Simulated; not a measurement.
# La3Sn, r2SCAN: a self-consistent calculation at fixed positions

Program: an electronic-structure code (development build), plane waves with its own PAW datasets. The cell is a known structure type with other elements put in, at an estimated volume. It was generated, and needn't be a real material.

## Input

Lengths are in Å, energies in eV and positions fractional. Keys for the starting density, mixing and convergence are left out.

```yaml
crystal:
  lattice:
    - [5.054245, 0.0, 0.0]
    - [0.0, 5.054245, 0.0]
    - [0.0, 0.0, 5.054245]
  atoms:
    - { symbol: La, position: [0.0, 0.5, 0.5] }
    - { symbol: La, position: [0.5, 0.0, 0.5] }
    - { symbol: La, position: [0.5, 0.5, 0.0] }
    - { symbol: Sn, position: [0.0, 0.0, 0.0] }
kpoints:
  mp_grid: { grid: [4, 4, 4], shift: [0.0, 0.0, 0.0] }
magnetization:
  spin_polarized: false
scf:
  occupations: { method: fermi_dirac }
  lower_state_search: "off"
hamiltonian:
  pseudopotentials: { kind: paw }
  xc: r2scan
basis:
  ecutwfc: 500
```

## Result

- Free energy: -24834.9474 eV per cell, -6208.7368 eV per atom (its zero depends on the PAW datasets)
- Energy extrapolated to zero smearing: -24834.8619 eV per cell
- Valence electrons: 47
- k-points at the start of the run: 10
- Spin: not polarised

Electrons near each atom are the smooth valence density's integral over a sphere (radii in Å: La 1.40, Sn 1.40). The spheres may overlap, only waves up to 11 Å⁻¹ are summed, and the values aren't ionic charges.

| Atom | Electrons |
|---|---|
| La 1 | 8.29 |
| La 2 | 8.29 |
| La 3 | 8.29 |
| Sn 4 | 12.29 |

Long-wave Fourier components of the smooth valence density, as its integral over the cell times exp(-iG·r), in electrons:

| h k l | d, Å | Re | Im |
|---|---|---|---|
| 0 0 1 | 5.054 | 3.96 | 0.00 |
| 0 1 0 | 5.054 | 3.96 | 0.00 |
| 1 0 0 | 5.054 | 3.96 | 0.00 |
| 0 1 1 | 3.574 | 4.34 | 0.00 |
| 0 1 -1 | 3.574 | 4.34 | 0.00 |
| 1 0 1 | 3.574 | 4.34 | 0.00 |
| 1 0 -1 | 3.574 | 4.34 | 0.00 |
| 1 1 0 | 3.574 | 4.34 | 0.00 |
| 1 -1 0 | 3.574 | 4.34 | 0.00 |
| 1 1 1 | 2.918 | 19.2 | 0.00 |
| 1 1 -1 | 2.918 | 19.2 | 0.00 |
| 1 -1 1 | 2.918 | 19.2 | 0.00 |
| 1 -1 -1 | 2.918 | 19.2 | 0.00 |
| 0 0 2 | 2.527 | 15.3 | 0.00 |

This state isn't known to be the ground state.
